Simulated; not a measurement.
# NbLi, HSE06: a self-consistent calculation at fixed positions

Program: an electronic-structure code (development build), plane waves with its own PAW datasets. The cell is a known structure type with other elements put in, at an estimated volume. It was generated, and needn't be a real material.

## Input

Lengths are in Å, energies in eV and positions fractional. Keys for the starting density, mixing and convergence are left out.

```yaml
crystal:
  lattice:
    - [0.0, 2.21583609, 2.21583609]
    - [2.21583609, 0.0, 2.21583609]
    - [2.21583609, 2.21583609, 0.0]
  atoms:
    - { symbol: Nb, position: [0.0, 0.0, 0.0], spin: 1.0 }
    - { symbol: Li, position: [0.5, 0.5, 0.5] }
kpoints:
  mp_grid: { grid: [7, 7, 7], shift: [0, 0, 0] }
magnetization:
  spin_polarized: true
scf:
  occupations: { method: gaussian, width: 0.1407 }
hamiltonian:
  pseudopotentials: { kind: paw }
  xc: hse06
basis:
  ecutwfc: 420
```

## Result

- Free energy: -4754.8520 eV per cell, -2377.4260 eV per atom (its zero depends on the PAW datasets)
- Energy extrapolated to zero smearing: -4754.8453 eV per cell
- Valence electrons: 16
- k-points at the start of the run: 20
- Spin: collinear, with every site's spin moment under 0.01 μB

Electrons near each atom are the smooth valence density's integral over a sphere (radii in Å: Nb 1.40, Li 1.40). The spheres may overlap, only waves up to 11 Å⁻¹ are summed, and the values aren't ionic charges.

| Atom | Electrons |
|---|---|
| Nb 1 | 11.70 |
| Li 2 | 5.14 |

Long-wave Fourier components of the smooth valence density, as its integral over the cell times exp(-iG·r), in electrons:

| h k l | d, Å | Re | Im |
|---|---|---|---|
| 0 0 1 | 2.559 | 3.82 | 0.00 |
| 0 1 0 | 2.559 | 3.82 | 0.00 |
| 1 0 0 | 2.559 | 3.82 | 0.00 |
| 1 1 1 | 2.559 | 3.82 | 0.00 |
| 0 1 1 | 2.216 | 5.96 | 0.00 |
| 1 0 1 | 2.216 | 5.96 | 0.00 |
| 1 1 0 | 2.216 | 5.96 | 0.00 |
| 0 1 -1 | 1.567 | 3.34 | 0.00 |
| 1 0 -1 | 1.567 | 3.34 | 0.00 |
| 1 1 2 | 1.567 | 3.34 | 0.00 |
| 1 2 1 | 1.567 | 3.34 | 0.00 |
| 1 -1 0 | 1.567 | 3.34 | 0.00 |
| 2 1 1 | 1.567 | 3.34 | 0.00 |
| 0 1 2 | 1.336 | 0.05 | 0.00 |

This state isn't known to be the ground state.
